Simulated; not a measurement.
# InTlS2, Hartree-Fock: a self-consistent calculation at fixed positions

Program: an electronic-structure code (development build), plane waves with its own PAW datasets. The cell is strained, with displaced atoms. It was generated, and needn't be a real material.

## Input

Lengths are in Å, energies in eV and positions fractional. Keys for the starting density, mixing and convergence are left out.

```yaml
crystal:
  lattice:
    - [0.014042, -2.059468, 3.405413]
    - [0.873437, -1.690295, -3.330351]
    - [7.574439, 0.076729, 0.079404]
  atoms:
    - { symbol: In, position: [0.437514, 0.904568, 0.495894] }
    - { symbol: Tl, position: [0.092684, 0.00843, 0.978933] }
    - { symbol: S, position: [0.74946, 0.424474, 0.678478] }
    - { symbol: S, position: [0.317444, 0.543032, 0.279783] }
kpoints:
  mp_grid: { grid: [3, 3, 2], shift: [0, 0, 0] }
magnetization:
  spin_polarized: false
scf:
  occupations: { method: fermi_dirac }
hamiltonian:
  pseudopotentials: { kind: paw }
  xc: hf
basis:
  ecutwfc: 420
```

## Result

The hybrid ran on the mesh above. Its free energy and density were then corrected to a 5×6×3 mesh, by adding the change that a PBE run showed between the two meshes.

- Free energy: -18628.3502 eV per cell, -4657.0875 eV per atom (its zero depends on the PAW datasets)
- Valence electrons: 38
- k-points at the start of the run: 10
- Spin: not polarised

Electrons near each atom are the smooth valence density's integral over a sphere (radii in Å: In 1.40, Tl 1.40, S 1.32). The spheres may overlap, only waves up to 11 Å⁻¹ are summed, and the values aren't ionic charges.

| Atom | Electrons |
|---|---|
| In 1 | 11.41 |
| Tl 2 | 11.16 |
| S 3 | 5.48 |
| S 4 | 5.50 |

Long-wave Fourier components of the smooth valence density, as the integral over the cell of the density times exp(-iG·r), in electrons:

| h k l | d, Å | Re | Im |
|---|---|---|---|
| 0 0 1 | 7.327 | -3.51 | 0.70 |
| 0 0 2 | 3.663 | 11.0 | 1.18 |
| 1 0 0 | 3.380 | -2.41 | -7.07 |
| 1 -1 0 | 3.369 | -2.29 | -1.87 |
| 1 0 1 | 3.247 | 8.81 | 0.44 |
| 0 1 1 | 3.234 | 4.96 | -3.13 |
| 1 -1 -1 | 3.223 | 8.75 | -4.11 |
| 0 1 0 | 3.182 | 8.29 | 3.50 |
| 1 -1 1 | 2.921 | 18.4 | -4.82 |
| 1 0 -1 | 2.917 | 16.7 | -3.48 |
| 0 1 2 | 2.777 | 14.2 | 6.46 |
| 0 1 -1 | 2.680 | 0.08 | -4.84 |
| 1 0 2 | 2.678 | 2.98 | -4.68 |
| 1 -1 -2 | 2.657 | 0.32 | -4.30 |

This state isn't known to be the ground state.
